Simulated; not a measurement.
# Bi2Cl4Cu2S2, r2SCAN: a self-consistent calculation at fixed positions

Program: an electronic-structure code (development build), plane waves with its own PAW datasets. The cell is a slab in vacuum. It was generated, and needn't be a real material.

## Input

Lengths are in Å, energies in eV and positions fractional. Keys for the starting density, mixing and convergence are left out.

```yaml
crystal:
  lattice:
    - [3.87781, 0.0, 0.0]
    - [-2.280205, -6.287324, 0.0]
    - [0.0, 0.0, 21.096617]
  atoms:
    - { symbol: Bi, position: [0.65071, 0.383435, 0.15992] }
    - { symbol: Bi, position: [0.289856, 0.595234, 0.367804] }
    - { symbol: Cl, position: [0.638941, 0.293165, 0.03839] }
    - { symbol: Cl, position: [0.324054, 0.690399, 0.238793] }
    - { symbol: Cl, position: [0.368798, 0.716838, 0.088897] }
    - { symbol: Cl, position: [0.600492, 0.287457, 0.29447] }
    - { symbol: Cu, position: [0.968554, 0.000636, 0.064685] }
    - { symbol: Cu, position: [0.974842, 0.989044, 0.271598] }
    - { symbol: S, position: [0.029604, 0.114813, 0.164857] }
    - { symbol: S, position: [0.886123, 0.872985, 0.370411] }
kpoints:
  mp_grid: { grid: [5, 3, 1], shift: [0.5, 0.0, 0.0] }
magnetization:
  spin_polarized: false
scf:
  occupations: { method: fermi_dirac }
  lower_state_search: "off"
hamiltonian:
  pseudopotentials: { kind: paw }
  xc: r2scan
basis:
  ecutwfc: 500
```

## Result

- Free energy: -44235.3574 eV per cell, -4423.5357 eV per atom (its zero depends on the PAW datasets)
- Energy extrapolated to zero smearing: -44235.3143 eV per cell
- Valence electrons: 108
- k-points at the start of the run: 8
- Spin: not polarised

Electrons near each atom are the smooth valence density's integral over a sphere (radii in Å: Bi 1.40, Cl 1.28, Cu 1.40, S 1.32). The spheres may overlap, only waves up to 11 Å⁻¹ are summed, and the values aren't ionic charges.

| Atom | Electrons |
|---|---|
| Bi 1 | 12.67 |
| Bi 2 | 12.67 |
| Cl 3 | 6.18 |
| Cl 4 | 6.18 |
| Cl 5 | 6.19 |
| Cl 6 | 6.21 |
| Cu 7 | 18.22 |
| Cu 8 | 18.42 |
| S 9 | 5.49 |
| S 10 | 5.39 |

Long-wave Fourier components of the smooth valence density, as its integral over the cell times exp(-iG·r), in electrons:

| h k l | d, Å | Re | Im |
|---|---|---|---|
| 0 0 1 | 21.097 | 22.9 | -77.7 |
| 0 0 2 | 10.548 | -18.8 | -13.0 |
| 0 0 3 | 7.032 | 16.9 | -13.4 |
| 0 1 0 | 6.287 | 16.5 | 0.00 |
| 0 1 1 | 6.025 | 13.5 | -22.3 |
| 0 1 -1 | 6.025 | 11.9 | -1.67 |
| 0 1 2 | 5.401 | -14.7 | -8.24 |
| 0 1 -2 | 5.401 | 13.2 | 8.02 |
| 0 0 4 | 5.274 | -4.64 | -28.5 |
| 0 1 3 | 4.687 | 14.8 | 11.9 |
| 0 1 -3 | 4.687 | 6.67 | 5.22 |
| 0 0 5 | 4.219 | -10.9 | -13.9 |
| 0 1 4 | 4.041 | 22.8 | -29.3 |
| 0 1 -4 | 4.041 | 15.7 | 19.2 |

This state isn't known to be the ground state.
